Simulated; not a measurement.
# Te3F3La3, PBE: a self-consistent calculation at fixed positions

Program: an electronic-structure code (development build), plane waves with its own PAW datasets. The cell is a known structure type with other elements put in, then strained and with its atoms displaced. It was generated, and needn't be a real material.

## Input

Lengths are in Å, energies in eV and positions fractional. Keys for the starting density, mixing and convergence are left out.

```yaml
crystal:
  lattice:
    - [8.168714, 0.031577, 0.020836]
    - [-4.057011, 7.063217, -0.005707]
    - [0.012597, 0.003289, 4.953187]
  atoms:
    - { symbol: Te, position: [0.271286, 0.668937, 0.548463] }
    - { symbol: Te, position: [0.677008, 0.348135, 0.518213] }
    - { symbol: Te, position: [0.038836, 0.000159, 0.945179] }
    - { symbol: F, position: [0.260621, 0.043208, 0.511628] }
    - { symbol: F, position: [0.731927, 0.725902, 0.497314] }
    - { symbol: F, position: [0.019891, 0.271113, 0.482026] }
    - { symbol: La, position: [0.60446, 0.981758, 0.987094] }
    - { symbol: La, position: [0.40901, 0.444645, 0.966663] }
    - { symbol: La, position: [0.014607, 0.604192, 0.095629] }
kpoints:
  mp_grid: { grid: [3, 3, 4], shift: [0.0, 0.5, 0.0] }
magnetization:
  spin_polarized: false
scf:
  occupations: { method: fermi_dirac }
  lower_state_search: "off"
hamiltonian:
  pseudopotentials: { kind: paw }
  xc: pbe
basis:
  ecutwfc: 420
```

## Result

- Free energy: -42119.3117 eV per cell, -4679.9235 eV per atom (its zero depends on the PAW datasets)
- Energy extrapolated to zero smearing: -42119.1927 eV per cell
- Valence electrons: 102
- k-points at the start of the run: 19
- Spin: not polarised

Electrons near each atom are the smooth valence density's integral over a sphere (radii in Å: Te 1.40, F 0.96, La 1.40). The spheres may overlap, only waves up to 11 Å⁻¹ are summed, and the values aren't ionic charges.

| Atom | Electrons |
|---|---|
| Te 1 | 14.16 |
| Te 2 | 14.05 |
| Te 3 | 13.95 |
| F 4 | 6.57 |
| F 5 | 6.58 |
| F 6 | 6.58 |
| La 7 | 8.03 |
| La 8 | 8.04 |
| La 9 | 8.14 |

Long-wave Fourier components of the smooth valence density, as its integral over the cell times exp(-iG·r), in electrons:

| h k l | d, Å | Re | Im |
|---|---|---|---|
| 1 0 0 | 7.099 | 5.79 | -5.95 |
| 0 1 0 | 7.079 | -2.71 | 2.30 |
| 1 -1 0 | 7.052 | -1.32 | -4.27 |
| 0 0 1 | 4.953 | -13.2 | 7.38 |
| 1 1 0 | 4.100 | 18.5 | -2.16 |
| 2 -1 0 | 4.084 | 15.9 | 1.29 |
| 1 -2 0 | 4.073 | 21.8 | 1.71 |
| 1 0 1 | 4.072 | 11.4 | -4.17 |
| 0 1 1 | 4.061 | 15.4 | 7.12 |
| 1 -1 1 | 4.060 | 13.7 | 7.80 |
| 0 1 -1 | 4.056 | 15.5 | -0.76 |
| 1 0 -1 | 4.053 | 3.84 | 1.50 |
| 1 -1 -1 | 4.046 | 16.1 | -0.24 |
| 2 0 0 | 3.550 | -5.02 | -13.8 |

This state isn't known to be the ground state.
